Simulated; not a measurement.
# La2Ag2, r2SCAN: a self-consistent calculation at fixed positions

Program: an electronic-structure code (development build), plane waves with its own PAW datasets. The cell is strained, with displaced atoms. It was generated, and needn't be a real material.

## Input

Lengths are in Å, energies in eV and positions fractional. Keys for the starting density, mixing and convergence are left out.

```yaml
crystal:
  lattice:
    - [3.846368, -0.088058, -3.715979]
    - [0.077339, 3.77281, 0.165396]
    - [3.981441, 0.242735, 3.851052]
  atoms:
    - { symbol: La, position: [0.999116, 0.521466, 0.483217] }
    - { symbol: La, position: [0.514818, 0.48055, 0.012693] }
    - { symbol: Ag, position: [0.992695, 0.015196, 0.020615] }
    - { symbol: Ag, position: [0.485969, 0.077523, 0.483411] }
kpoints:
  mp_grid: { grid: [4, 5, 3], shift: [0.5, 0.0, 0.5] }
magnetization:
  spin_polarized: false
scf:
  occupations: { method: fermi_dirac }
  lower_state_search: "off"
hamiltonian:
  pseudopotentials: { kind: paw }
  xc: r2scan
basis:
  ecutwfc: 500
```

## Result

- Free energy: -27738.0038 eV per cell, -6934.5010 eV per atom (its zero depends on the PAW datasets)
- Energy extrapolated to zero smearing: -27737.9357 eV per cell
- Valence electrons: 60
- k-points at the start of the run: 30
- Spin: not polarised

Electrons near each atom are the smooth valence density's integral over a sphere (radii in Å: La 1.40, Ag 1.40). The spheres may overlap, only waves up to 11 Å⁻¹ are summed, and the values aren't ionic charges.

| Atom | Electrons |
|---|---|
| La 1 | 8.17 |
| La 2 | 8.19 |
| Ag 3 | 18.13 |
| Ag 4 | 18.14 |

Long-wave Fourier components of the smooth valence density, as its integral over the cell times exp(-iG·r), in electrons:

| h k l | d, Å | Re | Im |
|---|---|---|---|
| 0 0 1 | 5.519 | -0.03 | -5.38 |
| 1 0 0 | 5.343 | 0.08 | 0.06 |
| 1 0 1 | 3.910 | 18.0 | 1.96 |
| 1 0 -1 | 3.771 | 18.0 | 2.94 |
| 0 1 0 | 3.760 | 16.6 | -8.17 |
| 0 1 1 | 3.246 | 0.64 | 1.69 |
| 1 -1 0 | 3.127 | 1.94 | -6.75 |
| 1 1 0 | 3.025 | 1.03 | 4.98 |
| 0 1 -1 | 2.985 | 2.12 | 5.79 |
| 1 -1 -1 | 2.786 | 28.9 | 8.25 |
| 1 1 1 | 2.763 | 29.7 | -5.79 |
| 0 0 2 | 2.760 | 29.6 | -0.39 |
| 2 0 0 | 2.671 | 29.0 | 2.52 |
| 1 -1 1 | 2.660 | 26.4 | 7.19 |

This state isn't known to be the ground state.
